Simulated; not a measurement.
# BaTiO3, LDA +U with spin-orbit coupling: a self-consistent calculation at fixed positions

Program: an electronic-structure code (development build), plane waves with its own PAW datasets. The cell matches entry 9014627 of the Crystallography Open Database, at 0.964 times its volume per atom.

## Input

Lengths are in Å, energies in eV and positions fractional. Keys for the starting density, mixing and convergence are left out.

```yaml
crystal:
  lattice:
    - [-3.93198077, 0.0, 0.0]
    - [0.0, -2.80086707, 2.8104486]
    - [0.0, 2.80086707, 2.8104486]
  atoms:
    - { symbol: Ba, position: [0.0, 0.0, 0.0] }
    - { symbol: Ti, position: [0.5, 0.5143, 0.5143], spin: 1, spin_axis: [0.0, 0.7059, 0.70831] }
    - { symbol: O, position: [0.0, 0.489, 0.489] }
    - { symbol: O, position: [0.5, 0.99223, 0.50443] }
    - { symbol: O, position: [0.5, 0.50443, 0.99223] }
kpoints:
  mp_grid: { grid: [5, 5, 5], shift: [0.5, 0.5, 0.5] }
magnetization:
  noncollinear: true
  spin_orbit: true
scf:
  occupations: { method: fermi_dirac }
hamiltonian:
  pseudopotentials: { kind: paw_fr }
  xc: lda
  hubbard:
    projectors: all-electron-ortho-atomic
    sites: [{ species: Ti, l: d, u: 7.77, j: 0.7 }]
basis:
  ecutwfc: 420
```

## Result

- Free energy: -9903.0071 eV per cell, -1980.6014 eV per atom (its zero depends on the PAW datasets)
- Energy extrapolated to zero smearing: -9903.0071 eV per cell
- Valence electrons: 40
- k-points at the start of the run: 65
- Spin: spinor wavefunctions, with every site's spin moment under 0.01 μB

Electrons near each atom are the smooth valence density's integral over a sphere (radii in Å: Ba 1.40, Ti 1.40, O 0.95). The spheres may overlap, only waves up to 11 Å⁻¹ are summed, and the values aren't ionic charges.

| Atom | Electrons |
|---|---|
| Ba 1 | 7.47 |
| Ti 2 | 11.82 |
| O 3 | 5.74 |
| O 4 | 5.74 |
| O 5 | 5.74 |

Eigenvalues of the Hubbard occupation matrices (spin and orbital together):

- Ti 2 3d: 0.16 0.16 0.16 0.16 0.16 0.16 0.29 0.29 0.29 0.29

Long-wave Fourier components of the smooth valence density, as its integral over the cell times exp(-iG·r), in electrons:

| h k l | d, Å | Re | Im |
|---|---|---|---|
| 0 0 1 | 3.968 | -8.36 | 0.81 |
| 0 1 0 | 3.968 | -8.36 | 0.81 |
| 1 0 0 | 3.932 | -8.39 | 0.00 |
| 0 1 1 | 2.810 | 5.22 | -0.81 |
| 0 1 -1 | 2.801 | 5.37 | 0.00 |
| 1 0 1 | 2.793 | 5.30 | -1.25 |
| 1 0 -1 | 2.793 | 5.30 | 1.25 |
| 1 1 0 | 2.793 | 5.30 | -1.25 |
| 1 -1 0 | 2.793 | 5.30 | 1.25 |
| 1 1 1 | 2.286 | 7.05 | 1.66 |
| 1 -1 -1 | 2.286 | 7.05 | -1.66 |
| 1 1 -1 | 2.281 | 6.95 | 0.00 |
| 1 -1 1 | 2.281 | 6.95 | 0.00 |
| 0 0 2 | 1.984 | 14.5 | -0.28 |

This state isn't known to be the ground state.
